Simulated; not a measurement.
# P4Zn4, PBEsol: a self-consistent calculation at fixed positions

Program: an electronic-structure code (development build), plane waves with its own PAW datasets. The cell is a known structure type with other elements put in, then strained and with its atoms displaced. It was generated, and needn't be a real material.

## Input

Lengths are in Å, energies in eV and positions fractional. Keys for the starting density, mixing and convergence are left out.

```yaml
crystal:
  lattice:
    - [3.931756, 0.009607, 0.015708]
    - [0.009607, 3.952835, 0.015088]
    - [0.039728, 0.038161, 9.893947]
  atoms:
    - { symbol: P, position: [0.07151, 0.964486, 0.494769] }
    - { symbol: P, position: [0.427381, 0.504636, 0.284109] }
    - { symbol: P, position: [0.44849, 0.502086, 0.691749] }
    - { symbol: P, position: [0.008899, 0.994367, 0.993691] }
    - { symbol: Zn, position: [0.037784, 0.513708, 0.147756] }
    - { symbol: Zn, position: [0.46075, 0.996316, 0.128768] }
    - { symbol: Zn, position: [0.044899, 0.444025, 0.830082] }
    - { symbol: Zn, position: [0.503866, 0.999367, 0.839798] }
kpoints:
  mp_grid: { grid: [5, 5, 2], shift: [0.5, 0.5, 0.0] }
magnetization:
  spin_polarized: false
scf:
  occupations: { method: fermi_dirac }
  lower_state_search: "off"
hamiltonian:
  pseudopotentials: { kind: paw }
  xc: pbesol
basis:
  ecutwfc: 420
```

## Result

- Free energy: -16079.5797 eV per cell, -2009.9475 eV per atom (its zero depends on the PAW datasets)
- Energy extrapolated to zero smearing: -16079.5133 eV per cell
- Valence electrons: 68
- k-points at the start of the run: 26
- Spin: not polarised

Electrons near each atom are the smooth valence density's integral over a sphere (radii in Å: P 1.39, Zn 1.40). The spheres may overlap, only waves up to 11 Å⁻¹ are summed, and the values aren't ionic charges.

| Atom | Electrons |
|---|---|
| P 1 | 3.67 |
| P 2 | 4.55 |
| P 3 | 4.49 |
| P 4 | 4.85 |
| Zn 5 | 11.71 |
| Zn 6 | 11.58 |
| Zn 7 | 11.62 |
| Zn 8 | 11.44 |

Long-wave Fourier components of the smooth valence density, as its integral over the cell times exp(-iG·r), in electrons:

| h k l | d, Å | Re | Im |
|---|---|---|---|
| 0 0 1 | 9.893 | 23.9 | 2.08 |
| 0 0 2 | 4.947 | -12.3 | -2.53 |
| 0 1 0 | 3.953 | 0.40 | -1.42 |
| 1 0 0 | 3.932 | -0.36 | -10.4 |
| 0 1 1 | 3.680 | 6.88 | -0.32 |
| 1 0 1 | 3.664 | -1.45 | -3.39 |
| 0 1 -1 | 3.661 | -0.37 | -2.38 |
| 1 0 -1 | 3.644 | 1.89 | -1.93 |
| 0 0 3 | 3.298 | -29.2 | -7.56 |
| 0 1 2 | 3.100 | 12.7 | 3.03 |
| 1 0 2 | 3.090 | 1.37 | 2.51 |
| 0 1 -2 | 3.076 | 5.94 | 0.39 |
| 1 0 -2 | 3.066 | 5.71 | 2.02 |
| 1 1 0 | 2.794 | -26.0 | 0.76 |

This state isn't known to be the ground state.
